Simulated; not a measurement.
# SnSrLi2Se4, PBE: a self-consistent calculation at fixed positions

Program: an electronic-structure code (development build), plane waves with its own PAW datasets. The cell is a known structure type with other elements put in, then strained and with its atoms displaced. It was generated, and needn't be a real material.

## Input

Lengths are in Å, energies in eV and positions fractional. Keys for the starting density, mixing and convergence are left out.

```yaml
crystal:
  lattice:
    - [-3.614581, 3.247278, 4.048404]
    - [3.381417, -3.502587, 4.067028]
    - [3.59561, 3.483615, -4.263117]
  atoms:
    - { symbol: Sn, position: [0.958331, 0.989137, 0.944155] }
    - { symbol: Sr, position: [0.516815, 0.477791, 0.997334] }
    - { symbol: Li, position: [0.243204, 0.765092, 0.521515] }
    - { symbol: Li, position: [0.723558, 0.207536, 0.483423] }
    - { symbol: Se, position: [0.020925, 0.039875, 0.409637] }
    - { symbol: Se, position: [0.941103, 0.34811, 0.975804] }
    - { symbol: Se, position: [0.620073, 0.63242, 0.594965] }
    - { symbol: Se, position: [0.378699, 0.976485, 0.023185] }
kpoints:
  mp_grid: { grid: [4, 4, 4], shift: [0.0, 0.5, 0.0] }
magnetization:
  spin_polarized: false
scf:
  occupations: { method: fermi_dirac }
  lower_state_search: "off"
hamiltonian:
  pseudopotentials: { kind: paw }
  xc: pbe
basis:
  ecutwfc: 420
```

## Result

- Free energy: -31860.5473 eV per cell, -3982.5684 eV per atom (its zero depends on the PAW datasets)
- Energy extrapolated to zero smearing: -31860.5473 eV per cell
- Valence electrons: 94
- k-points at the start of the run: 32
- Spin: not polarised

Electrons near each atom are the smooth valence density's integral over a sphere (radii in Å: Sn 1.40, Sr 1.40, Li 1.40, Se 1.40). The spheres may overlap, only waves up to 11 Å⁻¹ are summed, and the values aren't ionic charges.

| Atom | Electrons |
|---|---|
| Sn 1 | 12.88 |
| Sr 2 | 8.00 |
| Li 3 | 2.70 |
| Li 4 | 2.98 |
| Se 5 | 15.08 |
| Se 6 | 15.34 |
| Se 7 | 15.48 |
| Se 8 | 15.16 |

Long-wave Fourier components of the smooth valence density, as its integral over the cell times exp(-iG·r), in electrons:

| h k l | d, Å | Re | Im |
|---|---|---|---|
| 1 0 -1 | 5.436 | 11.9 | -1.34 |
| 0 1 -1 | 5.340 | 11.0 | -3.08 |
| 0 1 0 | 5.138 | 14.8 | -2.67 |
| 1 0 0 | 5.016 | 9.84 | 6.67 |
| 1 -1 0 | 4.857 | 17.5 | 2.65 |
| 0 0 1 | 4.818 | 16.7 | 4.33 |
| 1 1 -1 | 4.047 | -13.9 | -2.76 |
| 1 -1 -1 | 3.484 | -19.7 | -5.22 |
| 1 -1 1 | 3.360 | -23.9 | 1.38 |
| 1 1 -2 | 3.237 | 18.0 | -38.7 |
| 0 2 -1 | 3.119 | 13.7 | 35.7 |
| 2 0 -1 | 3.100 | 10.4 | 35.7 |
| 1 1 0 | 2.977 | 16.3 | -30.7 |
| 1 0 -2 | 2.960 | 2.30 | -26.4 |

This state isn't known to be the ground state.
